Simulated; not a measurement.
# ZrCuGa3, PBE: a self-consistent calculation at fixed positions

Program: an electronic-structure code (development build), plane waves with its own PAW datasets. The cell is a known structure type with other elements put in, then strained and with its atoms displaced. It was generated, and needn't be a real material.

## Input

Lengths are in Å, energies in eV and positions fractional. Keys for the starting density, mixing and convergence are left out.

```yaml
crystal:
  lattice:
    - [-0.083992, 4.003912, -0.00288]
    - [4.081197, -0.083992, 0.019544]
    - [1.974768, 1.963472, -5.086997]
  atoms:
    - { symbol: Zr, position: [0.180005, 0.109913, 0.711125] }
    - { symbol: Cu, position: [0.508469, 0.490634, 0.967047] }
    - { symbol: Ga, position: [0.937831, 0.350723, 0.240332] }
    - { symbol: Ga, position: [0.315804, 0.858026, 0.267998] }
    - { symbol: Ga, position: [0.753661, 0.782939, 0.502748] }
kpoints:
  mp_grid: { grid: [5, 5, 4], shift: [0.0, 0.0, 0.5] }
magnetization:
  spin_polarized: false
scf:
  occupations: { method: fermi_dirac }
  lower_state_search: "off"
hamiltonian:
  pseudopotentials: { kind: paw }
  xc: pbe
basis:
  ecutwfc: 420
```

## Result

- Free energy: -22157.6974 eV per cell, -4431.5395 eV per atom (its zero depends on the PAW datasets)
- Energy extrapolated to zero smearing: -22157.6638 eV per cell
- Valence electrons: 70
- k-points at the start of the run: 50
- Spin: not polarised

Electrons near each atom are the smooth valence density's integral over a sphere (radii in Å: Zr 1.40, Cu 1.40, Ga 1.40). The spheres may overlap, only waves up to 11 Å⁻¹ are summed, and the values aren't ionic charges.

| Atom | Electrons |
|---|---|
| Zr 1 | 9.85 |
| Cu 2 | 18.75 |
| Ga 3 | 12.45 |
| Ga 4 | 12.48 |
| Ga 5 | 12.68 |

Long-wave Fourier components of the smooth valence density, as its integral over the cell times exp(-iG·r), in electrons:

| h k l | d, Å | Re | Im |
|---|---|---|---|
| 0 0 1 | 5.095 | 2.78 | -9.83 |
| 0 1 0 | 3.799 | -7.73 | 4.04 |
| 0 1 1 | 3.774 | -15.9 | -9.17 |
| 1 0 1 | 3.726 | -14.8 | -12.0 |
| 1 0 0 | 3.723 | -7.26 | -1.07 |
| 1 -1 0 | 2.917 | 11.9 | -0.07 |
| 1 1 1 | 2.799 | 10.8 | -0.76 |
| 0 1 -1 | 2.622 | -19.7 | -10.0 |
| 0 1 2 | 2.598 | -17.3 | 5.01 |
| 1 0 2 | 2.591 | -18.3 | 9.02 |
| 1 0 -1 | 2.588 | -12.6 | -0.34 |
| 0 0 2 | 2.548 | 0.14 | 3.75 |
| 1 -1 1 | 2.540 | 8.67 | 19.9 |
| 1 -1 -1 | 2.524 | 0.00 | -23.6 |

This state isn't known to be the ground state.
